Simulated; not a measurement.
# Tb6In2N2, PBE: a self-consistent calculation at fixed positions

Program: an electronic-structure code (development build), plane waves with its own PAW datasets. The cell is disordered. It was generated, and needn't be a real material.

## Input

Lengths are in Å, energies in eV and positions fractional. Keys for the starting density, mixing and convergence are left out.

```yaml
crystal:
  lattice:
    - [6.136601, -0.058972, 1.315996]
    - [-0.279102, 5.989994, 0.31728]
    - [-0.646848, 0.211848, 6.746057]
  atoms:
    - { symbol: Tb, position: [0.348147, 0.414246, 0.698785] }
    - { symbol: Tb, position: [0.722011, 0.010661, 0.41965] }
    - { symbol: Tb, position: [0.307295, 0.757727, 0.320351] }
    - { symbol: Tb, position: [0.966308, 0.622097, 0.037106] }
    - { symbol: Tb, position: [0.178704, 0.246254, 0.308641] }
    - { symbol: Tb, position: [0.86159, 0.521212, 0.597655] }
    - { symbol: In, position: [0.53514, 0.464719, 0.055351] }
    - { symbol: In, position: [0.037324, 0.100581, 0.938955] }
    - { symbol: "N", position: [0.732917, 0.902798, 0.788442] }
    - { symbol: "N", position: [0.525632, 0.089243, 0.108436] }
kpoints:
  mp_grid: { grid: [3, 3, 3], shift: [0.5, 0.0, 0.5] }
magnetization:
  spin_polarized: false
scf:
  occupations: { method: fermi_dirac }
  lower_state_search: "off"
hamiltonian:
  pseudopotentials: { kind: paw }
  xc: pbe
basis:
  ecutwfc: 420
```

## Result

- Free energy: -71591.6338 eV per cell, -7159.1634 eV per atom (its zero depends on the PAW datasets)
- Energy extrapolated to zero smearing: -71589.4231 eV per cell
- Valence electrons: 150
- k-points at the start of the run: 14
- Spin: not polarised

Electrons near each atom are the smooth valence density's integral over a sphere (radii in Å: Tb 1.40, In 1.40, N 1.02). The spheres may overlap, only waves up to 11 Å⁻¹ are summed, and the values aren't ionic charges.

| Atom | Electrons |
|---|---|
| Tb 1 | 17.02 |
| Tb 2 | 16.90 |
| Tb 3 | 17.04 |
| Tb 4 | 17.00 |
| Tb 5 | 17.13 |
| Tb 6 | 16.95 |
| In 7 | 11.71 |
| In 8 | 11.52 |
| N 9 | 4.38 |
| N 10 | 4.50 |

Long-wave Fourier components of the smooth valence density, as its integral over the cell times exp(-iG·r), in electrons:

| h k l | d, Å | Re | Im |
|---|---|---|---|
| 0 0 1 | 6.705 | -4.47 | -15.4 |
| 1 0 0 | 6.226 | 10.6 | -6.30 |
| 0 1 0 | 5.973 | -18.7 | -4.74 |
| 1 0 1 | 4.861 | -7.10 | 0.23 |
| 0 1 1 | 4.684 | -0.56 | -16.9 |
| 1 -1 0 | 4.432 | 9.33 | 7.98 |
| 1 0 -1 | 4.313 | 21.5 | -5.96 |
| 0 1 -1 | 4.265 | -10.4 | 20.0 |
| 1 1 0 | 4.197 | -13.1 | 12.9 |
| 1 1 1 | 3.818 | -0.72 | -3.91 |
| 1 -1 1 | 3.724 | 18.4 | -3.83 |
| 1 -1 -1 | 3.672 | 4.35 | -34.3 |
| 0 0 2 | 3.353 | 4.49 | 2.42 |
| 1 1 -1 | 3.344 | 15.1 | 2.09 |

This state isn't known to be the ground state.
